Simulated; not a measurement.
# Br6Cs2Fe2, PBE: a self-consistent calculation at fixed positions

Program: an electronic-structure code (development build), plane waves with its own PAW datasets. The cell is a known structure type with other elements put in, then strained and with its atoms displaced. It was generated, and needn't be a real material.

## Input

Lengths are in Å, energies in eV and positions fractional. Keys for the starting density, mixing and convergence are left out.

```yaml
crystal:
  lattice:
    - [-0.24832, 7.427301, -0.142903]
    - [7.293119, -0.24832, -0.022253]
    - [3.539075, 3.696574, -5.592711]
  atoms:
    - { symbol: Br, position: [0.257405, 0.260718, 0.918298] }
    - { symbol: Br, position: [0.21556, 0.789767, 0.992289] }
    - { symbol: Br, position: [0.78889, 0.796284, 0.968209] }
    - { symbol: Br, position: [0.755403, 0.165985, 0.062685] }
    - { symbol: Cs, position: [0.787214, 0.243159, 0.512536] }
    - { symbol: Cs, position: [0.277961, 0.73387, 0.50031] }
    - { symbol: Fe, position: [0.508343, 0.533481, 0.969375] }
    - { symbol: Fe, position: [0.020304, 0.017257, 0.947577] }
    - { symbol: Br, position: [0.261441, 0.275062, 0.420902] }
    - { symbol: Br, position: [0.723058, 0.7077, 0.584064] }
kpoints:
  mp_grid: { grid: [3, 3, 3], shift: [0.5, 0.5, 0.5] }
magnetization:
  spin_polarized: false
scf:
  occupations: { method: fermi_dirac }
  lower_state_search: "off"
hamiltonian:
  pseudopotentials: { kind: paw }
  xc: pbe
basis:
  ecutwfc: 420
```

## Result

- Free energy: -37006.5572 eV per cell, -3700.6557 eV per atom (its zero depends on the PAW datasets)
- Energy extrapolated to zero smearing: -37006.2151 eV per cell
- Valence electrons: 92
- k-points at the start of the run: 14
- Spin: not polarised

Electrons near each atom are the smooth valence density's integral over a sphere (radii in Å: Br 1.40, Cs 1.40, Fe 1.40). The spheres may overlap, only waves up to 11 Å⁻¹ are summed, and the values aren't ionic charges.

| Atom | Electrons |
|---|---|
| Br 1 | 6.18 |
| Br 2 | 6.15 |
| Br 3 | 6.25 |
| Br 4 | 6.16 |
| Cs 5 | 6.71 |
| Cs 6 | 6.70 |
| Fe 7 | 15.44 |
| Fe 8 | 16.04 |
| Br 9 | 6.11 |
| Br 10 | 6.27 |

Long-wave Fourier components of the smooth valence density, as the integral over the cell of the density times exp(-iG·r), in electrons:

| h k l | d, Å | Re | Im |
|---|---|---|---|
| 1 0 1 | 6.262 | 1.33 | 1.26 |
| 0 1 1 | 6.096 | 2.05 | 3.78 |
| 0 1 0 | 6.051 | 2.99 | 1.61 |
| 1 0 0 | 6.040 | 1.44 | -1.28 |
| 0 0 1 | 5.507 | 25.9 | 9.87 |
| 1 -1 0 | 5.378 | 28.3 | 6.07 |
| 1 1 1 | 5.026 | 27.0 | 3.47 |
| 1 -1 1 | 3.892 | 27.5 | 10.1 |
| 1 -1 -1 | 3.805 | 25.5 | -10.4 |
| 1 1 2 | 3.773 | 27.8 | 0.93 |
| 2 0 1 | 3.705 | 25.9 | -1.57 |
| 1 1 0 | 3.655 | 25.3 | -3.92 |
| 0 2 1 | 3.640 | 26.8 | -0.56 |
| 1 0 2 | 3.342 | 11.1 | 2.57 |

This state isn't known to be the ground state. Spin polarisation was switched off, and a magnetic state may lie much lower.
